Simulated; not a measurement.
# S2CuSc, r2SCAN: a self-consistent calculation at fixed positions

Program: an electronic-structure code (development build), plane waves with its own PAW datasets. The cell matches entry 1527295 of the Crystallography Open Database, at 1.050 times its volume per atom.

## Input

Lengths are in Å, energies in eV and positions fractional. Keys for the starting density, mixing and convergence are left out.

```yaml
crystal:
  lattice:
    - [3.79393335, 0.0, 0.0]
    - [-1.89696667, 3.28563998, 0.0]
    - [0.0, 0.0, 6.19703896]
  atoms:
    - { symbol: S, position: [0.3333, 0.6667, 0.776] }
    - { symbol: S, position: [0.6667, 0.3333, 0.2542] }
    - { symbol: Cu, position: [0.3333, 0.6667, 0.4126] }
    - { symbol: Sc, position: [0.0, 0.0, 0.0] }
kpoints:
  mp_grid: { grid: [6, 6, 3], shift: [0.0, 0.0, 0.0] }
magnetization:
  spin_polarized: false
scf:
  occupations: { method: fermi_dirac }
  lower_state_search: "off"
hamiltonian:
  pseudopotentials: { kind: paw }
  xc: r2scan
basis:
  ecutwfc: 500
```

## Result

- Free energy: -10589.3553 eV per cell, -2647.3388 eV per atom (its zero depends on the PAW datasets)
- Energy extrapolated to zero smearing: -10589.3550 eV per cell
- Valence electrons: 42
- k-points at the start of the run: 34
- Spin: not polarised

Electrons near each atom are the smooth valence density's integral over a sphere (radii in Å: S 1.32, Cu 1.40, Sc 1.40). The spheres may overlap, only waves up to 11 Å⁻¹ are summed, and the values aren't ionic charges.

| Atom | Electrons |
|---|---|
| S 1 | 5.45 |
| S 2 | 5.49 |
| Cu 3 | 18.61 |
| Sc 4 | 9.41 |

Long-wave Fourier components of the smooth valence density, as its integral over the cell times exp(-iG·r), in electrons:

| h k l | d, Å | Re | Im |
|---|---|---|---|
| 0 0 1 | 6.197 | -5.14 | -9.20 |
| 1 -1 0 | 3.286 | -3.96 | 13.1 |
| 1 0 0 | 3.286 | -3.95 | -13.1 |
| 0 1 0 | 3.286 | -3.95 | 13.1 |
| 0 0 2 | 3.099 | 7.71 | 14.2 |
| 1 -1 1 | 2.903 | 14.2 | -6.42 |
| 1 -1 -1 | 2.903 | 9.79 | -14.0 |
| 0 1 1 | 2.903 | 14.2 | -6.42 |
| 0 1 -1 | 2.903 | 9.78 | -14.0 |
| 1 0 1 | 2.903 | 9.78 | 14.0 |
| 1 0 -1 | 2.903 | 14.2 | 6.42 |
| 1 -1 2 | 2.254 | -6.87 | -0.82 |
| 1 -1 -2 | 2.254 | 13.2 | 10.8 |
| 0 1 2 | 2.254 | -6.87 | -0.81 |

This state isn't known to be the ground state.
